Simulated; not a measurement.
# ZrF3K, r2SCAN: a self-consistent calculation at fixed positions

Program: an electronic-structure code (development build), plane waves with its own PAW datasets. The cell is a crystal's, with a point defect. It was generated, and needn't be a real material.

## Input

Lengths are in Å, energies in eV and positions fractional. Keys for the starting density, mixing and convergence are left out.

```yaml
crystal:
  lattice:
    - [4.272482, -0.021755, -0.008792]
    - [-0.021755, 4.247323, 0.005659]
    - [-0.008792, 0.005659, 4.219872]
  atoms:
    - { symbol: Zr, position: [0.499256, 0.504988, 0.460829] }
    - { symbol: F, position: [0.010478, 0.478392, 0.517995] }
    - { symbol: F, position: [0.454262, 0.006152, 0.512324] }
    - { symbol: F, position: [0.452654, 0.472173, 0.006839] }
    - { symbol: K, position: [0.987127, 0.008669, 0.981939] }
kpoints:
  mp_grid: { grid: [4, 4, 4], shift: [0.0, 0.0, 0.5] }
magnetization:
  spin_polarized: false
scf:
  occupations: { method: cold, width: 0.105 }
  lower_state_search: "off"
hamiltonian:
  pseudopotentials: { kind: paw }
  xc: r2scan
basis:
  ecutwfc: 500
```

## Result

- Free energy: -8170.9125 eV per cell, -1634.1825 eV per atom (its zero depends on the PAW datasets)
- Energy extrapolated to zero smearing: -8170.9109 eV per cell
- Valence electrons: 42
- k-points at the start of the run: 32
- Spin: not polarised

Electrons near each atom are the smooth valence density's integral over a sphere (radii in Å: Zr 1.40, F 0.96, K 1.40). The spheres may overlap, only waves up to 11 Å⁻¹ are summed, and the values aren't ionic charges.

| Atom | Electrons |
|---|---|
| Zr 1 | 10.49 |
| F 2 | 6.78 |
| F 3 | 6.78 |
| F 4 | 6.81 |
| K 5 | 7.86 |

Long-wave Fourier components of the smooth valence density, as its integral over the cell times exp(-iG·r), in electrons:

| h k l | d, Å | Re | Im |
|---|---|---|---|
| 1 0 0 | 4.272 | -7.40 | -3.51 |
| 0 1 0 | 4.247 | -7.73 | -2.25 |
| 0 0 1 | 4.220 | -7.71 | -0.34 |
| 1 -1 0 | 3.027 | 5.90 | 0.92 |
| 1 0 -1 | 3.009 | 5.31 | -1.76 |
| 0 1 1 | 2.997 | 5.50 | 1.62 |
| 1 1 0 | 2.997 | 5.06 | 0.74 |
| 1 0 1 | 2.996 | 5.43 | 3.21 |
| 0 1 -1 | 2.990 | 5.13 | -2.54 |
| 1 -1 -1 | 2.466 | 13.6 | 3.37 |
| 1 -1 1 | 2.454 | 13.6 | -0.25 |
| 1 1 -1 | 2.445 | 13.1 | 5.70 |
| 1 1 1 | 2.442 | 13.4 | 2.17 |
| 2 0 0 | 2.136 | 18.3 | 4.72 |

This state isn't known to be the ground state.
